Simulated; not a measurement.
# O8Cs3As2Li2, a composed functional: a self-consistent calculation at fixed positions

Program: an electronic-structure code (development build), plane waves with its own PAW datasets. The cell is a crystal's, with a point defect. It was generated, and needn't be a real material.

## Input

Lengths are in Å, energies in eV and positions fractional. Keys for the starting density, mixing and convergence are left out.

```yaml
crystal:
  lattice:
    - [5.984868, -0.028648, 0.029484]
    - [3.021817, -6.045064, 0.000608]
    - [-0.040523, -0.018939, -8.2201]
  atoms:
    - { symbol: O, position: [0.382032, 0.26373, 0.359248] }
    - { symbol: O, position: [0.623494, 0.730094, 0.868356] }
    - { symbol: Cs, position: [0.398492, 0.222472, 0.007631] }
    - { symbol: Cs, position: [0.603871, 0.797117, 0.504551] }
    - { symbol: O, position: [0.155006, 0.667366, 0.511826] }
    - { symbol: O, position: [0.838582, 0.339463, 0.996465] }
    - { symbol: As, position: [0.312051, 0.397855, 0.557477] }
    - { symbol: As, position: [0.718076, 0.594582, 0.05162] }
    - { symbol: Li, position: [0.798145, 0.40909, 0.770037] }
    - { symbol: Li, position: [0.204597, 0.584763, 0.274106] }
    - { symbol: O, position: [0.105183, 0.323271, 0.659869] }
    - { symbol: O, position: [0.900299, 0.668112, 0.170014] }
    - { symbol: O, position: [0.565956, 0.312496, 0.660103] }
    - { symbol: O, position: [0.434459, 0.678612, 0.157852] }
    - { symbol: Cs, position: [0.941027, 0.122437, 0.342935] }
kpoints:
  mp_grid: { grid: [4, 3, 3], shift: [0.5, 0.5, 0.0] }
magnetization:
  spin_polarized: false
scf:
  occupations: { method: fermi_dirac }
  lower_state_search: "off"
hamiltonian:
  pseudopotentials: { kind: paw }
  xc: { exchange: b88, correlation: vwn5 }
basis:
  ecutwfc: 420
```

## Result

- Free energy: -32113.7640 eV per cell, -2140.9176 eV per atom (its zero depends on the PAW datasets)
- Energy extrapolated to zero smearing: -32113.6218 eV per cell
- Valence electrons: 111
- k-points at the start of the run: 18
- Spin: not polarised

Electrons near each atom are the smooth valence density's integral over a sphere (radii in Å: O 0.95, Cs 1.40, As 1.40, Li 1.40). The spheres may overlap, only waves up to 11 Å⁻¹ are summed, and the values aren't ionic charges.

| Atom | Electrons |
|---|---|
| O 1 | 5.68 |
| O 2 | 5.70 |
| Cs 3 | 6.73 |
| Cs 4 | 6.73 |
| O 5 | 5.80 |
| O 6 | 5.89 |
| As 7 | 16.74 |
| As 8 | 16.86 |
| Li 9 | 3.61 |
| Li 10 | 3.63 |
| O 11 | 5.70 |
| O 12 | 5.78 |
| O 13 | 5.88 |
| O 14 | 5.67 |
| Cs 15 | 6.73 |

Long-wave Fourier components of the smooth valence density, as its integral over the cell times exp(-iG·r), in electrons:

| h k l | d, Å | Re | Im |
|---|---|---|---|
| 0 0 1 | 8.220 | -4.01 | -5.69 |
| 0 1 0 | 6.030 | -34.8 | -5.52 |
| 1 1 0 | 5.382 | -14.3 | -0.99 |
| 1 0 0 | 5.340 | -13.3 | 3.00 |
| 0 1 1 | 4.873 | 7.92 | 8.87 |
| 0 1 -1 | 4.851 | -15.6 | 15.7 |
| 1 1 -1 | 4.516 | -2.90 | -27.9 |
| 1 0 -1 | 4.501 | -2.51 | 34.0 |
| 1 1 1 | 4.489 | -4.07 | -34.0 |
| 1 0 1 | 4.456 | -0.07 | 24.9 |
| 0 0 2 | 4.110 | 20.9 | -18.6 |
| 0 1 2 | 3.404 | -8.37 | 20.5 |
| 0 1 -2 | 3.389 | -12.2 | -17.8 |
| 1 2 0 | 3.352 | 20.7 | -4.15 |

This state isn't known to be the ground state.
